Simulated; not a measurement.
# Hg2Pd2, r2SCAN: a self-consistent calculation at fixed positions

Program: an electronic-structure code (development build), plane waves with its own PAW datasets. The cell matches entry 1539166 of the Crystallography Open Database, at 1.031 times its volume per atom.

## Input

Lengths are in Å, energies in eV and positions fractional. Keys for the starting density, mixing and convergence are left out.

```yaml
crystal:
  lattice:
    - [4.31479422, 0.0, 0.0]
    - [0.0, 4.31479422, 0.0]
    - [0.0, 0.0, 3.74418198]
  atoms:
    - { symbol: Hg, position: [0.0, 0.0, 0.0] }
    - { symbol: Pd, position: [0.0, 0.5, 0.5] }
    - { symbol: Pd, position: [0.5, 0.0, 0.5] }
    - { symbol: Hg, position: [0.5, 0.5, 0.0] }
kpoints:
  mp_grid: { grid: [4, 4, 5], shift: [0.5, 0.5, 0.5] }
magnetization:
  spin_polarized: false
scf:
  occupations: { method: fermi_dirac, width: 0.0286 }
  lower_state_search: "off"
hamiltonian:
  pseudopotentials: { kind: paw }
  xc: r2scan
basis:
  ecutwfc: 500
```

## Result

- Free energy: -41628.0507 eV per cell, -10407.0127 eV per atom (its zero depends on the PAW datasets)
- Energy extrapolated to zero smearing: -41628.0504 eV per cell
- Valence electrons: 76
- k-points at the start of the run: 9
- Spin: not polarised

Electrons near each atom are the smooth valence density's integral over a sphere (radii in Å: Hg 1.40, Pd 1.40). The spheres may overlap, only waves up to 11 Å⁻¹ are summed, and the values aren't ionic charges.

| Atom | Electrons |
|---|---|
| Hg 1 | 18.71 |
| Pd 2 | 17.27 |
| Pd 3 | 17.27 |
| Hg 4 | 18.71 |

Long-wave Fourier components of the smooth valence density, as its integral over the cell times exp(-iG·r), in electrons:

| h k l | d, Å | Re | Im |
|---|---|---|---|
| 0 0 1 | 3.744 | 2.09 | 0.00 |
| 1 1 0 | 3.051 | 1.69 | 0.00 |
| 1 -1 0 | 3.051 | 1.69 | 0.00 |
| 1 1 1 | 2.365 | 38.2 | 0.00 |
| 1 1 -1 | 2.365 | 38.2 | 0.00 |
| 1 -1 1 | 2.365 | 38.2 | 0.00 |
| 1 -1 -1 | 2.365 | 38.2 | 0.00 |
| 0 2 0 | 2.157 | 34.0 | 0.00 |
| 2 0 0 | 2.157 | 34.0 | 0.00 |
| 0 0 2 | 1.872 | 27.3 | 0.00 |
| 0 2 1 | 1.869 | 0.51 | 0.00 |
| 0 2 -1 | 1.869 | 0.51 | 0.00 |
| 2 0 1 | 1.869 | 0.51 | 0.00 |
| 2 0 -1 | 1.869 | 0.51 | 0.00 |

This state isn't known to be the ground state.
